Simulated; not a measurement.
# Tb2Pd2O8, r2SCAN: a self-consistent calculation at fixed positions

Program: an electronic-structure code (development build), plane waves with its own PAW datasets. The cell is a known structure type with other elements put in, then strained and with its atoms displaced. It was generated, and needn't be a real material.

## Input

Lengths are in Å, energies in eV and positions fractional. Keys for the starting density, mixing and convergence are left out.

```yaml
crystal:
  lattice:
    - [-3.485397, 3.543126, 3.070739]
    - [3.541502, -3.495869, 3.080833]
    - [3.546453, 3.556925, -3.016823]
  atoms:
    - { symbol: Tb, position: [0.988611, 0.991725, 0.98518] }
    - { symbol: Tb, position: [0.758244, 0.258542, 0.539162] }
    - { symbol: Pd, position: [0.503643, 0.518197, 0.008403] }
    - { symbol: Pd, position: [0.216951, 0.738591, 0.501463] }
    - { symbol: O, position: [0.526326, 0.33603, 0.163434] }
    - { symbol: O, position: [0.090362, 0.408548, 0.300868] }
    - { symbol: O, position: [0.102706, 0.318886, 0.785766] }
    - { symbol: O, position: [0.086179, 0.756597, 0.69726] }
    - { symbol: O, position: [0.215736, 0.895827, 0.296111] }
    - { symbol: O, position: [0.678792, 0.484409, 0.842925] }
    - { symbol: O, position: [0.60489, 0.90807, 0.692731] }
    - { symbol: O, position: [0.686803, 0.875362, 0.17257] }
kpoints:
  mp_grid: { grid: [4, 4, 4], shift: [0.5, 0.5, 0.0] }
magnetization:
  spin_polarized: false
scf:
  occupations: { method: fermi_dirac, width: 0.0329 }
  lower_state_search: standard
hamiltonian:
  pseudopotentials: { kind: paw }
  xc: r2scan
basis:
  ecutwfc: 500
```

## Result

- Free energy: -38409.9354 eV per cell, -3200.8279 eV per atom (its zero depends on the PAW datasets)
- Energy extrapolated to zero smearing: -38409.9286 eV per cell
- Valence electrons: 122
- k-points at the start of the run: 32
- Spin: not polarised

Electrons near each atom are the smooth valence density's integral over a sphere (radii in Å: Tb 1.40, Pd 1.40, O 0.95). The spheres may overlap, only waves up to 11 Å⁻¹ are summed, and the values aren't ionic charges.

| Atom | Electrons |
|---|---|
| Tb 1 | 16.93 |
| Tb 2 | 17.08 |
| Pd 3 | 20.03 |
| Pd 4 | 20.23 |
| O 5 | 5.94 |
| O 6 | 5.87 |
| O 7 | 5.80 |
| O 8 | 6.14 |
| O 9 | 5.82 |
| O 10 | 5.99 |
| O 11 | 5.74 |
| O 12 | 5.86 |

Long-wave Fourier components of the smooth valence density, as its integral over the cell times exp(-iG·r), in electrons:

| h k l | d, Å | Re | Im |
|---|---|---|---|
| 0 0 1 | 5.058 | 3.07 | 4.76 |
| 1 -1 0 | 4.973 | -1.85 | 0.30 |
| 0 1 0 | 4.687 | -3.42 | 4.32 |
| 1 0 0 | 4.683 | 4.76 | 2.06 |
| 0 1 -1 | 4.614 | -3.04 | -1.20 |
| 1 0 -1 | 4.604 | -1.53 | 2.09 |
| 1 -1 1 | 3.549 | 54.8 | -2.25 |
| 1 -1 -1 | 3.543 | 57.0 | 4.32 |
| 1 1 -1 | 3.075 | -1.35 | -4.45 |
| 1 0 1 | 2.861 | -13.1 | 11.1 |
| 0 1 1 | 2.860 | -1.67 | -3.08 |
| 1 -2 0 | 2.813 | -5.62 | 5.37 |
| 2 -1 0 | 2.811 | -11.5 | 8.32 |
| 0 1 -2 | 2.811 | -1.88 | 5.62 |

This state isn't known to be the ground state.
